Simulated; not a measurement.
# MoCl6K2, r2SCAN +U: a self-consistent calculation at fixed positions

Program: an electronic-structure code (development build), plane waves with its own PAW datasets. The cell matches entry 1535942 of the Crystallography Open Database, at 0.993 times its volume per atom.

## Input

Lengths are in Å, energies in eV and positions fractional. Keys for the starting density, mixing and convergence are left out.

```yaml
crystal:
  lattice:
    - [0.0, 4.913443, 4.913443]
    - [4.913443, 0.0, 4.913443]
    - [4.913443, 4.913443, 0.0]
  atoms:
    - { symbol: Mo, position: [0.0, 0.0, 0.0] }
    - { symbol: Cl, position: [0.765, 0.235, 0.235] }
    - { symbol: Cl, position: [0.235, 0.765, 0.235] }
    - { symbol: Cl, position: [0.235, 0.765, 0.765] }
    - { symbol: Cl, position: [0.765, 0.235, 0.765] }
    - { symbol: Cl, position: [0.235, 0.235, 0.765] }
    - { symbol: Cl, position: [0.765, 0.765, 0.235] }
    - { symbol: K, position: [0.25, 0.25, 0.25] }
    - { symbol: K, position: [0.75, 0.75, 0.75] }
kpoints:
  mp_grid: { grid: [3, 3, 3], shift: [0.0, 0.0, 0.0] }
magnetization:
  spin_polarized: true
scf:
  occupations: { method: fermi_dirac }
hamiltonian:
  pseudopotentials: { kind: paw }
  xc: r2scan
  hubbard:
    projectors: all-electron-ortho-atomic
    sites:
      - { species: Mo, l: d, u_eff: 3.07 }
      - { species: Cl, l: p, u_eff: 0.0 }
    v: [{ species: [Mo, Cl], l: [d, p], v: 0.27, r_cut: 2.771 }]
basis:
  ecutwfc: 500
```

## Result

- Free energy: -14566.3215 eV per cell, -1618.4802 eV per atom (its zero depends on the PAW datasets)
- Energy extrapolated to zero smearing: -14566.3212 eV per cell
- Valence electrons: 74
- k-points at the start of the run: 14 (the crystal's symmetry wasn't imposed)
- Spin: collinear
- Total spin moment of the cell: about 2.0 μB

Electrons near each atom are the smooth valence density's integral over a sphere (radii in Å: Mo 1.40, Cl 1.28, K 1.40). The spheres may overlap, only waves up to 11 Å⁻¹ are summed, and the values aren't ionic charges. The spin moments are the program's own, from other spheres that don't overlap.

| Atom | Electrons | Spin moment, μB |
|---|---|---|
| Mo 1 | 12.83 | 1.32 |
| Cl 2 | 6.31 | 0.01 |
| Cl 3 | 6.31 | 0.01 |
| Cl 4 | 6.31 | 0.01 |
| Cl 5 | 6.31 | 0.01 |
| Cl 6 | 6.31 | 0.01 |
| Cl 7 | 6.31 | 0.01 |
| K 8 | 7.79 | 0.00 |
| K 9 | 7.79 | 0.00 |

Long-wave Fourier components of the smooth valence density, as its integral over the cell times exp(-iG·r), in electrons:

| h k l | d, Å | Re | Im |
|---|---|---|---|
| 0 0 1 | 5.674 | 14.7 | 0.00 |
| 0 1 0 | 5.674 | 14.7 | 0.00 |
| 1 0 0 | 5.674 | 14.7 | 0.00 |
| 1 1 1 | 5.674 | 14.7 | 0.00 |
| 0 1 1 | 4.913 | 8.10 | 0.00 |
| 1 0 1 | 4.913 | 8.10 | 0.00 |
| 1 1 0 | 4.913 | 8.10 | 0.00 |
| 0 1 -1 | 3.474 | 11.8 | 0.00 |
| 1 0 -1 | 3.474 | 11.7 | 0.00 |
| 1 1 2 | 3.474 | 11.7 | 0.00 |
| 1 2 1 | 3.474 | 11.8 | 0.00 |
| 1 -1 0 | 3.474 | 11.8 | 0.00 |
| 2 1 1 | 3.474 | 11.7 | 0.00 |
| 0 1 2 | 2.963 | 6.77 | 0.00 |

This state isn't known to be the ground state.
